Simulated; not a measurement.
# PGe, PBE: a self-consistent calculation at fixed positions

Program: an electronic-structure code (development build), plane waves with its own PAW datasets. The cell is strained, with displaced atoms. It was generated, and needn't be a real material.

## Input

Lengths are in Å, energies in eV and positions fractional. Keys for the starting density, mixing and convergence are left out.

```yaml
crystal:
  lattice:
    - [-0.109954, 3.616827, -0.064746]
    - [3.396549, -0.109954, -0.065954]
    - [1.695228, 1.804416, -2.985475]
  atoms:
    - { symbol: P, position: [0.428104, 0.406993, 0.162133] }
    - { symbol: Ge, position: [0.018608, 0.01446, 0.979787] }
kpoints:
  mp_grid: { grid: [6, 6, 6], shift: [0.5, 0.5, 0.5] }
magnetization:
  spin_polarized: false
scf:
  occupations: { method: fermi_dirac }
  lower_state_search: "off"
hamiltonian:
  pseudopotentials: { kind: paw }
  xc: pbe
basis:
  ecutwfc: 420
```

## Result

- Free energy: -5050.5000 eV per cell, -2525.2500 eV per atom (its zero depends on the PAW datasets)
- Energy extrapolated to zero smearing: -5050.4918 eV per cell
- Valence electrons: 19
- k-points at the start of the run: 108
- Spin: not polarised

Electrons near each atom are the smooth valence density's integral over a sphere (radii in Å: P 1.39, Ge 1.40). The spheres may overlap, only waves up to 11 Å⁻¹ are summed, and the values aren't ionic charges.

| Atom | Electrons |
|---|---|
| P 1 | 4.62 |
| Ge 2 | 13.00 |

Long-wave Fourier components of the smooth valence density, as its integral over the cell times exp(-iG·r), in electrons:

| h k l | d, Å | Re | Im |
|---|---|---|---|
| 1 0 1 | 3.122 | 8.21 | 1.14 |
| 1 0 0 | 3.020 | 7.98 | -1.91 |
| 0 1 1 | 2.982 | 8.01 | 1.09 |
| 0 0 1 | 2.917 | 10.3 | -0.25 |
| 0 1 0 | 2.883 | 8.04 | -1.73 |
| 1 -1 0 | 2.554 | 9.84 | -0.38 |
| 1 1 1 | 2.396 | 9.23 | -0.66 |
| 1 -1 -1 | 1.924 | 7.11 | -0.92 |
| 1 -1 1 | 1.919 | 7.09 | 0.54 |
| 1 1 2 | 1.901 | 7.04 | 0.18 |
| 1 1 0 | 1.806 | 6.54 | -1.34 |
| 2 0 1 | 1.805 | 6.68 | -0.72 |
| 1 0 2 | 1.739 | 6.38 | 0.82 |
| 0 1 2 | 1.716 | 6.27 | 0.94 |

This state isn't known to be the ground state.
